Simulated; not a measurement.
# Ni3Cr, PBE: a self-consistent calculation at fixed positions

Program: an electronic-structure code (development build), plane waves with its own PAW datasets. The cell is a known structure type with other elements put in, at an estimated volume. It was generated, and needn't be a real material.

## Input

Lengths are in Å, energies in eV and positions fractional. Keys for the starting density, mixing and convergence are left out.

```yaml
crystal:
  lattice:
    - [0.0, 3.458816, 0.0]
    - [3.458816, 0.0, 0.0]
    - [1.729408, 1.729408, -3.52756]
  atoms:
    - { symbol: Ni, position: [0.5, 0.5, 0.0], spin: 1.23, spin_axis: [-0.09887, 0.69459, 0.71258] }
    - { symbol: Cr, position: [0.0, 0.0, 0.0], spin: 1.85, spin_axis: [0.2764, -0.95764, -0.08081] }
    - { symbol: Ni, position: [0.75, 0.25, 0.5], spin: 1.23, spin_axis: [0.22559, 0.4776, 0.84912] }
    - { symbol: Ni, position: [0.25, 0.75, 0.5], spin: 1.23, spin_axis: [-0.69131, 0.42422, 0.58491] }
kpoints:
  mp_grid: { grid: [6, 6, 5], shift: [0.0, 0.0, 0.0] }
magnetization:
  noncollinear: true
  spin_orbit: false
scf:
  occupations: { method: fermi_dirac, width: 0.0366 }
hamiltonian:
  pseudopotentials: { kind: paw }
  xc: pbe
basis:
  ecutwfc: 420
```

## Result

The moments were held by a constraint that the input above leaves out: spin_locking {"lock_directions": true}.

- Free energy: -20896.9226 eV per cell, -5224.2307 eV per atom (its zero depends on the PAW datasets)
- Energy extrapolated to zero smearing: -20896.9146 eV per cell
- Valence electrons: 68
- k-points at the start of the run: 93
- Spin: spinor wavefunctions
- Total spin moment of the cell: about (0.4, -1.3, -0.1) μB

Electrons near each atom are the smooth valence density's integral over a sphere (radii in Å: Ni 1.38, Cr 1.40). The spheres may overlap, only waves up to 11 Å⁻¹ are summed, and the values aren't ionic charges. The spin moments are the program's own, under a smooth weight round each atom that overlaps its neighbours', so an atom can show some of a neighbour's spin and they needn't add up to the total.

| Atom | Electrons | Spin moment (x, y, z), μB |
|---|---|---|
| Ni 1 | 18.27 | 0.01, -0.02, 0.01 |
| Cr 2 | 13.96 | 0.34, -1.16, -0.10 |
| Ni 3 | 18.26 | 0.01, -0.02, 0.00 |
| Ni 4 | 18.26 | 0.00, -0.02, 0.00 |

Long-wave Fourier components of the smooth valence density, as its integral over the cell times exp(-iG·r), in electrons:

| h k l | d, Å | Re | Im |
|---|---|---|---|
| 0 0 1 | 3.528 | -4.26 | 0.00 |
| 0 1 0 | 3.106 | -4.26 | 0.00 |
| 0 1 1 | 3.106 | -4.26 | 0.00 |
| 1 0 0 | 3.106 | -4.26 | 0.00 |
| 1 0 1 | 3.106 | -4.26 | 0.00 |
| 1 1 1 | 2.446 | -4.13 | 0.00 |
| 1 -1 0 | 2.446 | -4.13 | 0.00 |
| 1 1 0 | 2.010 | 38.0 | 0.00 |
| 1 1 2 | 2.010 | 38.0 | 0.00 |
| 1 -1 1 | 2.010 | 38.0 | 0.00 |
| 1 -1 -1 | 2.010 | 38.0 | 0.00 |
| 0 1 2 | 1.945 | -3.85 | 0.00 |
| 0 1 -1 | 1.945 | -3.85 | 0.00 |
| 1 0 2 | 1.945 | -3.85 | 0.00 |
